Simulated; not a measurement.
# S6P2Tl2, a composed functional: a self-consistent calculation at fixed positions

Program: an electronic-structure code (development build), plane waves with its own PAW datasets. The cell matches entry 7222697 of the Crystallography Open Database, at 1.007 times its volume per atom.

## Input

Lengths are in Å, energies in eV and positions fractional. Keys for the starting density, mixing and convergence are left out.

```yaml
crystal:
  lattice:
    - [0.0, 6.908668, 0.0]
    - [3.975591, -3.454334, 4.520406]
    - [3.975591, 3.454334, -4.520406]
  atoms:
    - { symbol: S, position: [0.5, 0.3051, 0.3051] }
    - { symbol: S, position: [0.5, 0.6949, 0.6949] }
    - { symbol: P, position: [0.3372, 0.3372, 0.6628] }
    - { symbol: P, position: [0.6628, 0.6628, 0.3372] }
    - { symbol: Tl, position: [0.0, 0.7351, 0.7351] }
    - { symbol: Tl, position: [0.0, 0.2649, 0.2649] }
    - { symbol: S, position: [0.4647, 0.222, 0.778] }
    - { symbol: S, position: [0.9793, 0.222, 0.778] }
    - { symbol: S, position: [0.5353, 0.778, 0.222] }
    - { symbol: S, position: [0.0207, 0.778, 0.222] }
kpoints:
  mp_grid: { grid: [4, 3, 3], shift: [0.0, 0.5, 0.5] }
magnetization:
  spin_polarized: false
scf:
  occupations: { method: fermi_dirac }
  lower_state_search: "off"
hamiltonian:
  pseudopotentials: { kind: paw }
  xc: { exchange: r2scan, correlation: pbesol }
basis:
  ecutwfc: 500
```

## Result

- Free energy: -29924.8644 eV per cell, -2992.4864 eV per atom (its zero depends on the PAW datasets)
- Energy extrapolated to zero smearing: -29924.8644 eV per cell
- Valence electrons: 72
- k-points at the start of the run: 14
- Spin: not polarised

Electrons near each atom are the smooth valence density's integral over a sphere (radii in Å: S 1.32, P 1.39, Tl 1.40). The spheres may overlap, only waves up to 11 Å⁻¹ are summed, and the values aren't ionic charges.

| Atom | Electrons |
|---|---|
| S 1 | 5.52 |
| S 2 | 5.52 |
| P 3 | 5.60 |
| P 4 | 5.60 |
| Tl 5 | 11.11 |
| Tl 6 | 11.11 |
| S 7 | 5.49 |
| S 8 | 5.49 |
| S 9 | 5.49 |
| S 10 | 5.49 |

Long-wave Fourier components of the smooth valence density, as its integral over the cell times exp(-iG·r), in electrons:

| h k l | d, Å | Re | Im |
|---|---|---|---|
| 0 1 0 | 5.971 | -5.73 | 0.00 |
| 0 0 1 | 5.971 | -5.73 | 0.00 |
| 1 0 0 | 5.489 | 8.14 | 0.00 |
| 1 -1 1 | 5.489 | 8.14 | 0.00 |
| 1 0 1 | 5.215 | 8.83 | 0.00 |
| 1 -1 0 | 5.215 | 8.83 | 0.00 |
| 0 1 -1 | 4.520 | 8.66 | 0.00 |
| 0 1 1 | 3.976 | -2.66 | 0.00 |
| 2 -1 1 | 3.454 | 12.9 | 0.00 |
| 1 0 -1 | 3.416 | -1.82 | 0.00 |
| 1 1 0 | 3.416 | -1.82 | 0.00 |
| 1 -2 1 | 3.416 | -1.82 | 0.00 |
| 1 -1 2 | 3.416 | -1.82 | 0.00 |
| 1 0 2 | 3.220 | -11.9 | 0.00 |

This state isn't known to be the ground state.
